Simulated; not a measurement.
# C2Cu4O4, PBE: a self-consistent calculation at fixed positions

Program: an electronic-structure code (development build), plane waves with its own PAW datasets. The cell is a slab in vacuum. It was generated, and needn't be a real material.

## Input

Lengths are in Å, energies in eV and positions fractional. Keys for the starting density, mixing and convergence are left out.

```yaml
crystal:
  lattice:
    - [4.896434, 0.0, 0.0]
    - [-0.043182, -4.589134, 0.0]
    - [0.0, 0.0, 13.656314]
  atoms:
    - { symbol: C, position: [0.168787, 0.945477, 0.038234] }
    - { symbol: C, position: [0.189589, 0.432594, 0.207481] }
    - { symbol: Cu, position: [0.669664, 0.69524, 0.122511] }
    - { symbol: Cu, position: [0.4196, 0.92367, 0.280617] }
    - { symbol: Cu, position: [0.679832, 0.171519, 0.127824] }
    - { symbol: Cu, position: [0.868418, 0.924993, 0.280794] }
    - { symbol: O, position: [0.223839, 0.461106, 0.028554] }
    - { symbol: O, position: [0.649985, 0.448202, 0.210625] }
    - { symbol: O, position: [0.157554, 0.927505, 0.214709] }
    - { symbol: O, position: [0.666233, 0.934194, 0.047466] }
kpoints:
  mp_grid: { grid: [4, 4, 1], shift: [0.5, 0.0, 0.0] }
magnetization:
  spin_polarized: false
scf:
  occupations: { method: fermi_dirac }
  lower_state_search: "off"
hamiltonian:
  pseudopotentials: { kind: paw }
  xc: pbe
basis:
  ecutwfc: 420
```

## Result

- Free energy: -29243.4917 eV per cell, -2924.3492 eV per atom (its zero depends on the PAW datasets)
- Energy extrapolated to zero smearing: -29243.3792 eV per cell
- Valence electrons: 108
- k-points at the start of the run: 8
- Spin: not polarised

Electrons near each atom are the smooth valence density's integral over a sphere (radii in Å: C 1.06, Cu 1.40, O 0.95). The spheres may overlap, only waves up to 11 Å⁻¹ are summed, and the values aren't ionic charges.

| Atom | Electrons |
|---|---|
| C 1 | 2.80 |
| C 2 | 2.89 |
| Cu 3 | 21.07 |
| Cu 4 | 19.69 |
| Cu 5 | 20.65 |
| Cu 6 | 19.24 |
| O 7 | 5.23 |
| O 8 | 5.78 |
| O 9 | 5.88 |
| O 10 | 6.14 |

Long-wave Fourier components of the smooth valence density, as its integral over the cell times exp(-iG·r), in electrons:

| h k l | d, Å | Re | Im |
|---|---|---|---|
| 0 0 1 | 13.656 | 38.3 | -82.0 |
| 0 0 2 | 6.828 | -33.2 | -35.8 |
| 1 0 0 | 4.896 | -18.1 | 28.0 |
| 1 0 1 | 4.609 | 11.9 | 29.6 |
| 1 0 -1 | 4.609 | -32.3 | 2.81 |
| 0 1 0 | 4.589 | 31.3 | 17.5 |
| 0 0 3 | 4.552 | -4.23 | 6.07 |
| 0 1 1 | 4.350 | 12.3 | -29.2 |
| 0 1 -1 | 4.350 | -18.1 | 28.5 |
| 1 0 2 | 3.979 | 27.4 | 8.96 |
| 1 0 -2 | 3.979 | -23.3 | -18.2 |
| 0 1 2 | 3.809 | -26.8 | -2.95 |
| 0 1 -2 | 3.809 | -19.3 | -18.8 |
| 0 0 4 | 3.414 | 5.09 | -20.8 |

This state isn't known to be the ground state.
